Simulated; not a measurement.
# Pt2Se4Li2, HSE06: a self-consistent calculation at fixed positions

Program: an electronic-structure code (development build), plane waves with its own PAW datasets. The cell is a known structure type with other elements put in, at an estimated volume. It was generated, and needn't be a real material.

## Input

Lengths are in Å, energies in eV and positions fractional. Keys for the starting density, mixing and convergence are left out.

```yaml
crystal:
  lattice:
    - [0.0, 5.388123, 0.0]
    - [5.973127, -2.694062, 0.0]
    - [2.119782, 0.0, -4.96568]
  atoms:
    - { symbol: Pt, position: [0.56712, 0.56902, 0.66451] }
    - { symbol: Pt, position: [0.0019, 0.56902, 0.16451] }
    - { symbol: Se, position: [0.52784, 0.4883, 0.26396] }
    - { symbol: Se, position: [0.96046, 0.4883, 0.76396] }
    - { symbol: Se, position: [0.75356, 0.97984, 0.50724] }
    - { symbol: Se, position: [0.22628, 0.97984, 0.00724] }
    - { symbol: Li, position: [0.741, 0.0, 0.999] }
    - { symbol: Li, position: [0.259, 0.0, 0.499] }
kpoints:
  mp_grid: { grid: [3, 2, 2], shift: [0, 0, 0] }
magnetization:
  spin_polarized: false
scf:
  occupations: { method: fermi_dirac }
hamiltonian:
  pseudopotentials: { kind: paw }
  xc: hse06
basis:
  ecutwfc: 420
```

## Result

The hybrid ran on the mesh above. Its free energy and density were then corrected to a 4×4×4 mesh, by adding the change that a PBE run showed between the two meshes.

- Free energy: -47344.1913 eV per cell, -5918.0239 eV per atom (its zero depends on the PAW datasets)
- Valence electrons: 106
- k-points at the start of the run: 8
- Spin: not polarised

Electrons near each atom are the smooth valence density's integral over a sphere (radii in Å: Pt 1.40, Se 1.40, Li 1.40). The spheres may overlap, only waves up to 11 Å⁻¹ are summed, and the values aren't ionic charges.

| Atom | Electrons |
|---|---|
| Pt 1 | 17.12 |
| Pt 2 | 17.12 |
| Se 3 | 15.09 |
| Se 4 | 15.09 |
| Se 5 | 15.19 |
| Se 6 | 15.19 |
| Li 7 | 2.69 |
| Li 8 | 2.68 |

Long-wave Fourier components of the smooth valence density, as its integral over the cell times exp(-iG·r), in electrons:

| h k l | d, Å | Re | Im |
|---|---|---|---|
| 0 1 0 | 5.494 | -22.6 | 14.3 |
| 1 0 0 | 4.838 | 3.14 | 11.6 |
| 1 -1 0 | 4.838 | 3.14 | -11.6 |
| 1 -1 -1 | 3.810 | -9.65 | -20.5 |
| 1 0 1 | 3.810 | 9.66 | -20.5 |
| 1 0 -1 | 3.200 | 20.7 | -24.2 |
| 1 -1 1 | 3.200 | -20.7 | -24.2 |
| 1 1 1 | 3.066 | 6.11 | -18.0 |
| 1 -2 -1 | 3.066 | -6.11 | -18.1 |
| 1 1 0 | 3.029 | -0.59 | -7.81 |
| 1 -2 0 | 3.029 | -0.59 | 7.82 |
| 0 2 0 | 2.747 | 56.3 | -7.12 |
| 2 -1 0 | 2.694 | -59.2 | 0.00 |
| 0 1 2 | 2.694 | 59.0 | 10.4 |

This state isn't known to be the ground state.
